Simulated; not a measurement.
# K2H8Be2, a composed functional: a self-consistent calculation at fixed positions

Program: an electronic-structure code (development build), plane waves with its own PAW datasets. The cell is a known structure type with other elements put in, at an estimated volume. It was generated, and needn't be a real material.

## Input

Lengths are in Å, energies in eV and positions fractional. Keys for the starting density, mixing and convergence are left out.

```yaml
crystal:
  lattice:
    - [0.0, 5.262652, 0.0]
    - [5.262652, 0.0, 0.0]
    - [2.631326, 2.631326, -6.12187]
  atoms:
    - { symbol: K, position: [0.375, 0.125, 0.75] }
    - { symbol: K, position: [0.625, 0.875, 0.25] }
    - { symbol: H, position: [0.8952, 0.7999, 0.9182] }
    - { symbol: H, position: [0.2999, 0.1866, 0.4182] }
    - { symbol: H, position: [0.6866, 0.2819, 0.9182] }
    - { symbol: H, position: [0.7819, 0.3952, 0.4182] }
    - { symbol: H, position: [0.1048, 0.2001, 0.0818] }
    - { symbol: H, position: [0.7001, 0.8134, 0.5818] }
    - { symbol: H, position: [0.3134, 0.7181, 0.0818] }
    - { symbol: H, position: [0.2181, 0.6048, 0.5818] }
    - { symbol: Be, position: [0.875, 0.625, 0.75] }
    - { symbol: Be, position: [0.125, 0.375, 0.25] }
kpoints:
  mp_grid: { grid: [4, 4, 3], shift: [0.5, 0.5, 0.0] }
magnetization:
  spin_polarized: false
scf:
  occupations: { method: fermi_dirac }
  lower_state_search: "off"
hamiltonian:
  pseudopotentials: { kind: paw }
  xc:
    exchange: { pbe: { weight: 1.0, kappa: 0.657, mu: 0.2767 } }
    correlation: { pbe: { weight: 1.0, beta: 0.0595 } }
basis:
  ecutwfc: 420
```

## Result

- Free energy: -3410.0417 eV per cell, -284.1701 eV per atom (its zero depends on the PAW datasets)
- Energy extrapolated to zero smearing: -3409.9467 eV per cell
- Valence electrons: 30
- k-points at the start of the run: 24
- Spin: not polarised

Electrons near each atom are the smooth valence density's integral over a sphere (radii in Å: K 1.40, H 0.66, Be 1.31). The spheres may overlap, only waves up to 11 Å⁻¹ are summed, and the values aren't ionic charges.

| Atom | Electrons |
|---|---|
| K 1 | 7.87 |
| K 2 | 7.87 |
| H 3 | 0.58 |
| H 4 | 0.58 |
| H 5 | 0.58 |
| H 6 | 0.58 |
| H 7 | 0.58 |
| H 8 | 0.58 |
| H 9 | 0.58 |
| H 10 | 0.58 |
| Be 11 | 1.40 |
| Be 12 | 1.40 |

Long-wave Fourier components of the smooth valence density, as its integral over the cell times exp(-iG·r), in electrons:

| h k l | d, Å | Re | Im |
|---|---|---|---|
| 0 1 0 | 4.835 | 7.56 | 0.00 |
| 0 1 1 | 4.835 | 7.56 | 0.00 |
| 1 0 0 | 4.835 | -7.56 | 0.00 |
| 1 0 1 | 4.835 | 7.56 | 0.00 |
| 0 1 2 | 3.225 | -5.08 | 0.00 |
| 0 1 -1 | 3.225 | -5.08 | 0.00 |
| 1 0 2 | 3.225 | 5.08 | 0.00 |
| 1 0 -1 | 3.225 | -5.08 | 0.00 |
| 1 1 0 | 3.180 | -11.5 | 0.00 |
| 1 1 2 | 3.180 | 11.5 | 0.00 |
| 1 -1 1 | 3.180 | 11.5 | 0.00 |
| 1 -1 -1 | 3.180 | -11.5 | 0.00 |
| 0 0 2 | 3.061 | -8.38 | 0.00 |
| 0 2 1 | 2.631 | 7.56 | 0.00 |

This state isn't known to be the ground state.
